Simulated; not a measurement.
# Cd2Hf2As4K4, PBE: a self-consistent calculation at fixed positions

Program: an electronic-structure code (development build), plane waves with its own PAW datasets. The cell is a known structure type with other elements put in, at an estimated volume. It was generated, and needn't be a real material.

## Input

Lengths are in Å, energies in eV and positions fractional. Keys for the starting density, mixing and convergence are left out.

```yaml
crystal:
  lattice:
    - [0.0, 0.0, 6.661845]
    - [6.823486, 0.0, 0.0]
    - [3.411743, 7.503848, -3.330922]
  atoms:
    - { symbol: Cd, position: [0.75, 0.5, 0.0] }
    - { symbol: Cd, position: [0.25, 0.5, 0.0] }
    - { symbol: Hf, position: [0.25, 0.0, 0.0] }
    - { symbol: Hf, position: [0.75, 0.0, 0.0] }
    - { symbol: As, position: [0.59463, 0.60684, 0.18926] }
    - { symbol: As, position: [0.40537, 0.39316, 0.81074] }
    - { symbol: As, position: [0.90537, 0.7961, 0.81074] }
    - { symbol: As, position: [0.09463, 0.2039, 0.18926] }
    - { symbol: K, position: [0.82584, 0.41583, 0.65168] }
    - { symbol: K, position: [0.17416, 0.58417, 0.34832] }
    - { symbol: K, position: [0.67416, 0.06751, 0.34832] }
    - { symbol: K, position: [0.32584, 0.93249, 0.65168] }
kpoints:
  mp_grid: { grid: [3, 3, 3], shift: [0.0, 0.0, 0.5] }
magnetization:
  spin_polarized: false
scf:
  occupations: { method: fermi_dirac, width: 0.0543 }
  lower_state_search: "off"
hamiltonian:
  pseudopotentials: { kind: paw }
  xc: pbe
basis:
  ecutwfc: 420
```

## Result

- Free energy: -73529.2524 eV per cell, -6127.4377 eV per atom (its zero depends on the PAW datasets)
- Energy extrapolated to zero smearing: -73529.2100 eV per cell
- Valence electrons: 188
- k-points at the start of the run: 8
- Spin: not polarised

Electrons near each atom are the smooth valence density's integral over a sphere (radii in Å: Cd 1.40, Hf 1.40, As 1.40, K 1.40). The spheres may overlap, only waves up to 11 Å⁻¹ are summed, and the values aren't ionic charges.

| Atom | Electrons |
|---|---|
| Cd 1 | 18.98 |
| Cd 2 | 18.98 |
| Hf 3 | 23.78 |
| Hf 4 | 23.78 |
| As 5 | 14.10 |
| As 6 | 14.10 |
| As 7 | 14.10 |
| As 8 | 14.10 |
| K 9 | 7.86 |
| K 10 | 7.86 |
| K 11 | 7.86 |
| K 12 | 7.86 |

Long-wave Fourier components of the smooth valence density, as its integral over the cell times exp(-iG·r), in electrons:

| h k l | d, Å | Re | Im |
|---|---|---|---|
| 0 0 1 | 7.504 | 87.8 | 0.00 |
| 0 1 0 | 6.212 | -2.18 | 0.00 |
| 0 1 1 | 6.212 | -2.18 | 0.00 |
| 0 1 2 | 4.035 | 10.9 | 0.00 |
| 0 1 -1 | 4.035 | 10.9 | 0.00 |
| 1 1 1 | 4.024 | -21.9 | 0.00 |
| 1 1 -1 | 4.024 | 21.9 | 0.00 |
| 1 -1 0 | 4.024 | 21.9 | 0.00 |
| 1 -1 -2 | 4.024 | -21.9 | 0.00 |
| 0 0 2 | 3.752 | 28.5 | 0.00 |
| 0 2 1 | 3.412 | 8.45 | 0.00 |
| 2 0 -1 | 3.331 | -0.34 | 0.00 |
| 0 2 0 | 3.106 | 62.5 | 0.00 |
| 0 2 2 | 3.106 | 62.5 | 0.00 |

This state isn't known to be the ground state.
